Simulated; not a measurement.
# Te4Au2Cl2, a composed functional: a self-consistent calculation at fixed positions

Program: an electronic-structure code (development build), plane waves with its own PAW datasets. The cell is strained, with displaced atoms. It was generated, and needn't be a real material.

## Input

Lengths are in Å, energies in eV and positions fractional. Keys for the starting density, mixing and convergence are left out.

```yaml
crystal:
  lattice:
    - [4.056352, -0.106168, -0.018575]
    - [2.18488, -5.940239, -0.086591]
    - [0.040537, -0.114298, -8.453708]
  atoms:
    - { symbol: Te, position: [0.612287, 0.775371, 0.94404] }
    - { symbol: Te, position: [0.392551, 0.223737, 0.452372] }
    - { symbol: Te, position: [0.376938, 0.227582, 0.055089] }
    - { symbol: Te, position: [0.629336, 0.77391, 0.547959] }
    - { symbol: Au, position: [0.088187, 0.835462, 0.747379] }
    - { symbol: Au, position: [0.910537, 0.176991, 0.250893] }
    - { symbol: Cl, position: [0.84251, 0.324335, 0.755622] }
    - { symbol: Cl, position: [0.172353, 0.674795, 0.247149] }
kpoints:
  mp_grid: { grid: [5, 3, 2], shift: [0.5, 0.0, 0.5] }
magnetization:
  spin_polarized: false
scf:
  occupations: { method: fermi_dirac, width: 0.1185 }
  lower_state_search: "off"
hamiltonian:
  pseudopotentials: { kind: paw }
  xc:
    exchange: { pbe: { weight: 1.0, kappa: 1.095, mu: 0.2321 } }
    correlation: pbe
basis:
  ecutwfc: 420
```

## Result

- Free energy: -56510.3304 eV per cell, -7063.7913 eV per atom (its zero depends on the PAW datasets)
- Energy extrapolated to zero smearing: -56510.3136 eV per cell
- Valence electrons: 116
- k-points at the start of the run: 15
- Spin: not polarised

Electrons near each atom are the smooth valence density's integral over a sphere (radii in Å: Te 1.40, Au 1.40, Cl 1.28). The spheres may overlap, only waves up to 11 Å⁻¹ are summed, and the values aren't ionic charges.

| Atom | Electrons |
|---|---|
| Te 1 | 14.07 |
| Te 2 | 14.09 |
| Te 3 | 14.08 |
| Te 4 | 14.08 |
| Au 5 | 17.98 |
| Au 6 | 17.99 |
| Cl 7 | 6.18 |
| Cl 8 | 6.18 |

Long-wave Fourier components of the smooth valence density, as its integral over the cell times exp(-iG·r), in electrons:

| h k l | d, Å | Re | Im |
|---|---|---|---|
| 0 0 1 | 8.451 | -0.49 | 0.10 |
| 0 1 0 | 5.880 | 18.7 | -0.64 |
| 0 1 1 | 4.887 | -34.1 | 0.83 |
| 0 1 -1 | 4.768 | 32.7 | -1.42 |
| 0 0 2 | 4.226 | -1.86 | -0.09 |
| 1 1 0 | 3.894 | -5.65 | -0.42 |
| 1 0 0 | 3.770 | -4.47 | 0.43 |
| 1 1 1 | 3.560 | 2.82 | -1.53 |
| 1 1 -1 | 3.515 | -2.27 | -1.42 |
| 0 1 2 | 3.475 | -4.21 | 0.39 |
| 1 0 -1 | 3.444 | 2.26 | -1.81 |
| 1 0 1 | 3.442 | -2.19 | -0.91 |
| 0 1 -2 | 3.389 | -2.80 | 0.39 |
| 0 2 0 | 2.940 | -51.6 | 1.03 |

This state isn't known to be the ground state.
